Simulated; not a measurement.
# Mg2Ti4O10, PBE +U: a self-consistent calculation at fixed positions

Program: an electronic-structure code (development build), plane waves with its own PAW datasets. The cell matches entry 2002319 of the Crystallography Open Database, at 0.967 times its volume per atom.

## Input

Lengths are in Å, energies in eV and positions fractional. Keys for the starting density, mixing and convergence are left out.

```yaml
crystal:
  lattice:
    - [1.85185021, 4.81036017, 0.0]
    - [1.85185021, -4.81036017, 0.0]
    - [0.0, 0.0, -9.87983102]
  atoms:
    - { symbol: Mg, position: [0.1943, 0.8057, 0.75] }
    - { symbol: Mg, position: [0.8057, 0.1943, 0.25] }
    - { symbol: Ti, position: [0.1341, 0.8659, 0.4343] }
    - { symbol: Ti, position: [0.8659, 0.1341, 0.9343] }
    - { symbol: Ti, position: [0.8659, 0.1341, 0.5657] }
    - { symbol: Ti, position: [0.1341, 0.8659, 0.0657] }
    - { symbol: O, position: [0.7775, 0.2225, 0.75] }
    - { symbol: O, position: [0.2225, 0.7775, 0.25] }
    - { symbol: O, position: [0.0458, 0.9542, 0.886] }
    - { symbol: O, position: [0.9542, 0.0458, 0.386] }
    - { symbol: O, position: [0.9542, 0.0458, 0.114] }
    - { symbol: O, position: [0.0458, 0.9542, 0.614] }
    - { symbol: O, position: [0.313, 0.687, 0.9362] }
    - { symbol: O, position: [0.687, 0.313, 0.4362] }
    - { symbol: O, position: [0.687, 0.313, 0.0638] }
    - { symbol: O, position: [0.313, 0.687, 0.5638] }
kpoints:
  mp_grid: { grid: [5, 5, 2], shift: [0.0, 0.0, 0.5] }
magnetization:
  spin_polarized: false
scf:
  occupations: { method: fermi_dirac }
hamiltonian:
  pseudopotentials: { kind: paw }
  xc: pbe
  hubbard:
    projectors: all-electron-ortho-atomic
    sites: [{ species: Ti, l: d, u_eff: 4.26 }]
basis:
  ecutwfc: 420
```

## Result

- Free energy: -19529.1425 eV per cell, -1220.5714 eV per atom (its zero depends on the PAW datasets)
- Energy extrapolated to zero smearing: -19529.1425 eV per cell
- Valence electrons: 128
- k-points at the start of the run: 9
- Spin: not polarised

Electrons near each atom are the smooth valence density's integral over a sphere (radii in Å: Mg 1.40, Ti 1.40, O 0.95). The spheres may overlap, only waves up to 11 Å⁻¹ are summed, and the values aren't ionic charges.

| Atom | Electrons |
|---|---|
| Mg 1 | 9.96 |
| Mg 2 | 9.96 |
| Ti 3 | 12.12 |
| Ti 4 | 12.12 |
| Ti 5 | 12.12 |
| Ti 6 | 12.12 |
| O 7 | 5.81 |
| O 8 | 5.81 |
| O 9 | 5.83 |
| O 10 | 5.83 |
| O 11 | 5.83 |
| O 12 | 5.83 |
| O 13 | 5.84 |
| O 14 | 5.84 |
| O 15 | 5.84 |
| O 16 | 5.84 |

Eigenvalues of the Hubbard occupation matrices (for one spin):

- Ti 3 3d: 0.14 0.15 0.19 0.28 0.30
- Ti 4 3d: 0.14 0.15 0.19 0.28 0.30
- Ti 5 3d: 0.14 0.15 0.19 0.28 0.30
- Ti 6 3d: 0.14 0.15 0.19 0.28 0.30

Long-wave Fourier components of the smooth valence density, as its integral over the cell times exp(-iG·r), in electrons:

| h k l | d, Å | Re | Im |
|---|---|---|---|
| 0 0 2 | 4.940 | 15.9 | 0.00 |
| 1 -1 0 | 4.810 | -24.3 | 0.00 |
| 1 -1 1 | 4.325 | -5.57 | 0.00 |
| 1 -1 -1 | 4.325 | 5.57 | 0.00 |
| 0 1 0 | 3.456 | 39.0 | 0.00 |
| 1 0 0 | 3.456 | 39.0 | 0.00 |
| 1 -1 2 | 3.446 | 11.1 | 0.00 |
| 1 -1 -2 | 3.446 | 11.1 | 0.00 |
| 0 1 1 | 3.263 | -5.79 | 0.00 |
| 0 1 -1 | 3.263 | 5.79 | 0.00 |
| 1 0 1 | 3.263 | 5.79 | 0.00 |
| 1 0 -1 | 3.263 | -5.79 | 0.00 |
| 0 1 2 | 2.832 | 3.61 | 0.00 |
| 0 1 -2 | 2.832 | 3.61 | 0.00 |

This state isn't known to be the ground state.
